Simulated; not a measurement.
# Au2ZnTe4, r2SCAN: a self-consistent calculation at fixed positions

Program: an electronic-structure code (development build), plane waves with its own PAW datasets. The cell is a known structure type with other elements put in, then strained and with its atoms displaced. It was generated, and needn't be a real material.

## Input

Lengths are in Å, energies in eV and positions fractional. Keys for the starting density, mixing and convergence are left out.

```yaml
crystal:
  lattice:
    - [-0.166325, 5.982287, -0.030434]
    - [6.096511, -0.166325, 0.084314]
    - [2.880807, 2.938406, -5.956909]
  atoms:
    - { symbol: Au, position: [0.496429, 0.494678, 0.99593] }
    - { symbol: Au, position: [0.755727, 0.264498, 0.493723] }
    - { symbol: Zn, position: [0.97698, 0.997903, 0.998204] }
    - { symbol: Te, position: [0.368672, 0.368692, 0.767034] }
    - { symbol: Te, position: [0.618007, 0.134892, 0.25778] }
    - { symbol: Te, position: [0.870734, 0.87151, 0.749109] }
    - { symbol: Te, position: [0.12277, 0.622343, 0.261509] }
kpoints:
  mp_grid: { grid: [4, 4, 3], shift: [0.0, 0.0, 0.5] }
magnetization:
  spin_polarized: false
scf:
  occupations: { method: gaussian, width: 0.0972 }
  lower_state_search: "off"
hamiltonian:
  pseudopotentials: { kind: paw }
  xc: r2scan
basis:
  ecutwfc: 500
```

## Result

- Free energy: -57631.1968 eV per cell, -8233.0281 eV per atom (its zero depends on the PAW datasets)
- Energy extrapolated to zero smearing: -57631.1842 eV per cell
- Valence electrons: 114
- k-points at the start of the run: 26
- Spin: not polarised

Electrons near each atom are the smooth valence density's integral over a sphere (radii in Å: Au 1.40, Zn 1.40, Te 1.40). The spheres may overlap, only waves up to 11 Å⁻¹ are summed, and the values aren't ionic charges.

| Atom | Electrons |
|---|---|
| Au 1 | 18.10 |
| Au 2 | 18.06 |
| Zn 3 | 11.32 |
| Te 4 | 14.22 |
| Te 5 | 14.14 |
| Te 6 | 14.15 |
| Te 7 | 14.11 |

Long-wave Fourier components of the smooth valence density, as its integral over the cell times exp(-iG·r), in electrons:

| h k l | d, Å | Re | Im |
|---|---|---|---|
| 0 0 1 | 5.982 | 10.5 | -0.11 |
| 0 1 0 | 5.487 | -7.73 | -17.4 |
| 0 1 1 | 5.366 | -6.15 | 15.1 |
| 1 0 1 | 5.365 | -7.10 | -15.6 |
| 1 0 0 | 5.327 | -5.27 | 16.8 |
| 1 -1 0 | 4.386 | 9.89 | -0.88 |
| 1 1 1 | 4.152 | 9.50 | 2.52 |
| 1 -1 1 | 3.583 | 37.0 | 45.5 |
| 1 -1 -1 | 3.494 | 38.8 | -41.1 |
| 1 1 0 | 3.431 | 33.3 | 42.0 |
| 1 1 2 | 3.391 | 31.4 | -38.6 |
| 0 1 -1 | 3.379 | -2.24 | 10.8 |
| 1 0 2 | 3.331 | -2.47 | 12.0 |
| 1 0 -1 | 3.303 | -5.58 | -12.3 |

This state isn't known to be the ground state.
